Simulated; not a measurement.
# C2Eu2Sn2, a composed functional: a self-consistent calculation at fixed positions

Program: an electronic-structure code (development build), plane waves with its own PAW datasets. The cell is a known structure type with other elements put in, then strained and with its atoms displaced. It was generated, and needn't be a real material.

## Input

Lengths are in Å, energies in eV and positions fractional. Keys for the starting density, mixing and convergence are left out.

```yaml
crystal:
  lattice:
    - [4.1292, 0.003821, 0.00525]
    - [0.003821, 4.134454, 0.006873]
    - [0.010751, 0.014077, 8.475632]
  atoms:
    - { symbol: C, position: [0.224156, 0.239512, 0.170921] }
    - { symbol: C, position: [0.745038, 0.733548, 0.833851] }
    - { symbol: Eu, position: [0.267751, 0.289087, 0.822256] }
    - { symbol: Eu, position: [0.74249, 0.763376, 0.199668] }
    - { symbol: Sn, position: [0.232445, 0.292161, 0.431991] }
    - { symbol: Sn, position: [0.735719, 0.755011, 0.559782] }
kpoints:
  mp_grid: { grid: [4, 4, 2], shift: [0.5, 0.0, 0.5] }
magnetization:
  spin_polarized: false
scf:
  occupations: { method: fermi_dirac, width: 0.0315 }
  lower_state_search: standard
hamiltonian:
  pseudopotentials: { kind: paw }
  xc: { exchange: r2scan, correlation: pbe }
basis:
  ecutwfc: 500
```

## Result

- Free energy: -30121.9902 eV per cell, -5020.3317 eV per atom (its zero depends on the PAW datasets)
- Energy extrapolated to zero smearing: -30121.9805 eV per cell
- Valence electrons: 70
- k-points at the start of the run: 16
- Spin: not polarised

Electrons near each atom are the smooth valence density's integral over a sphere (radii in Å: C 1.06, Eu 1.40, Sn 1.40). The spheres may overlap, only waves up to 11 Å⁻¹ are summed, and the values aren't ionic charges.

| Atom | Electrons |
|---|---|
| C 1 | 3.41 |
| C 2 | 3.37 |
| Eu 3 | 14.51 |
| Eu 4 | 14.55 |
| Sn 5 | 12.31 |
| Sn 6 | 12.27 |

Long-wave Fourier components of the smooth valence density, as its integral over the cell times exp(-iG·r), in electrons:

| h k l | d, Å | Re | Im |
|---|---|---|---|
| 0 0 1 | 8.476 | -8.32 | -1.47 |
| 0 0 2 | 4.238 | -6.35 | 3.29 |
| 0 1 0 | 4.134 | -4.39 | 0.67 |
| 1 0 0 | 4.129 | -1.28 | 0.14 |
| 0 1 1 | 3.721 | 9.09 | -4.41 |
| 1 0 1 | 3.716 | 7.55 | -3.41 |
| 0 1 -1 | 3.711 | -7.02 | 0.92 |
| 1 0 -1 | 3.708 | -8.91 | 0.34 |
| 0 1 2 | 2.964 | 19.6 | -5.46 |
| 1 0 2 | 2.961 | 21.2 | -0.94 |
| 0 1 -2 | 2.954 | -20.3 | 3.32 |
| 1 0 -2 | 2.954 | -19.4 | -1.33 |
| 1 1 0 | 2.924 | -38.4 | 3.51 |
| 1 -1 0 | 2.919 | 38.3 | 6.39 |

This state isn't known to be the ground state.
